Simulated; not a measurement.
# HgBr6Rb2, a composed functional: a self-consistent calculation at fixed positions

Program: an electronic-structure code (development build), plane waves with its own PAW datasets. The cell is a crystal's, with a point defect. It was generated, and needn't be a real material.

## Input

Lengths are in Å, energies in eV and positions fractional. Keys for the starting density, mixing and convergence are left out.

```yaml
crystal:
  lattice:
    - [3.866373, 6.722011, -0.029038]
    - [-3.878864, 6.729223, 0.000838]
    - [-0.025094, -0.013676, 6.504259]
  atoms:
    - { symbol: Hg, position: [0.021081, 0.976523, 0.976071] }
    - { symbol: Br, position: [0.153012, 0.165803, 0.26746] }
    - { symbol: Br, position: [0.850144, 0.312156, 0.750183] }
    - { symbol: Br, position: [0.657519, 0.195881, 0.245775] }
    - { symbol: Br, position: [0.845187, 0.837976, 0.753562] }
    - { symbol: Br, position: [0.148208, 0.686069, 0.272935] }
    - { symbol: Br, position: [0.33833, 0.851385, 0.771784] }
    - { symbol: Rb, position: [0.325688, 0.332147, 0.746641] }
    - { symbol: Rb, position: [0.645802, 0.676925, 0.271718] }
kpoints:
  mp_grid: { grid: [3, 3, 3], shift: [0.5, 0.0, 0.0] }
magnetization:
  spin_polarized: false
scf:
  occupations: { method: fermi_dirac, width: 0.0614 }
  lower_state_search: "off"
hamiltonian:
  pseudopotentials: { kind: paw }
  xc: { exchange: rpw86, correlation: lda }
basis:
  ecutwfc: 420
```

## Result

- Free energy: -37834.2871 eV per cell, -4203.8097 eV per atom (its zero depends on the PAW datasets)
- Energy extrapolated to zero smearing: -37834.1984 eV per cell
- Valence electrons: 80
- k-points at the start of the run: 14
- Spin: not polarised

Electrons near each atom are the smooth valence density's integral over a sphere (radii in Å: Hg 1.40, Br 1.40, Rb 1.40). The spheres may overlap, only waves up to 11 Å⁻¹ are summed, and the values aren't ionic charges.

| Atom | Electrons |
|---|---|
| Hg 1 | 18.53 |
| Br 2 | 5.94 |
| Br 3 | 5.98 |
| Br 4 | 5.93 |
| Br 5 | 6.03 |
| Br 6 | 5.97 |
| Br 7 | 6.07 |
| Rb 8 | 7.41 |
| Rb 9 | 7.41 |

Long-wave Fourier components of the smooth valence density, as its integral over the cell times exp(-iG·r), in electrons:

| h k l | d, Å | Re | Im |
|---|---|---|---|
| 1 1 0 | 6.726 | 17.6 | -0.86 |
| 0 1 0 | 6.717 | 17.8 | 1.87 |
| 1 0 0 | 6.707 | 17.2 | -3.06 |
| 0 0 1 | 6.504 | 16.0 | 2.72 |
| 1 0 -1 | 4.690 | 12.1 | -5.39 |
| 1 1 -1 | 4.685 | 19.1 | -0.39 |
| 0 1 1 | 4.683 | 19.1 | 5.48 |
| 1 1 1 | 4.666 | 13.5 | 1.05 |
| 0 1 -1 | 4.662 | 13.9 | -1.43 |
| 1 0 1 | 4.649 | 18.1 | 1.39 |
| 1 2 0 | 3.884 | 16.8 | 0.46 |
| 2 1 0 | 3.877 | 17.0 | 1.07 |
| 1 -1 0 | 3.873 | 16.7 | -4.02 |
| 2 2 0 | 3.363 | -2.54 | 0.72 |

This state isn't known to be the ground state.
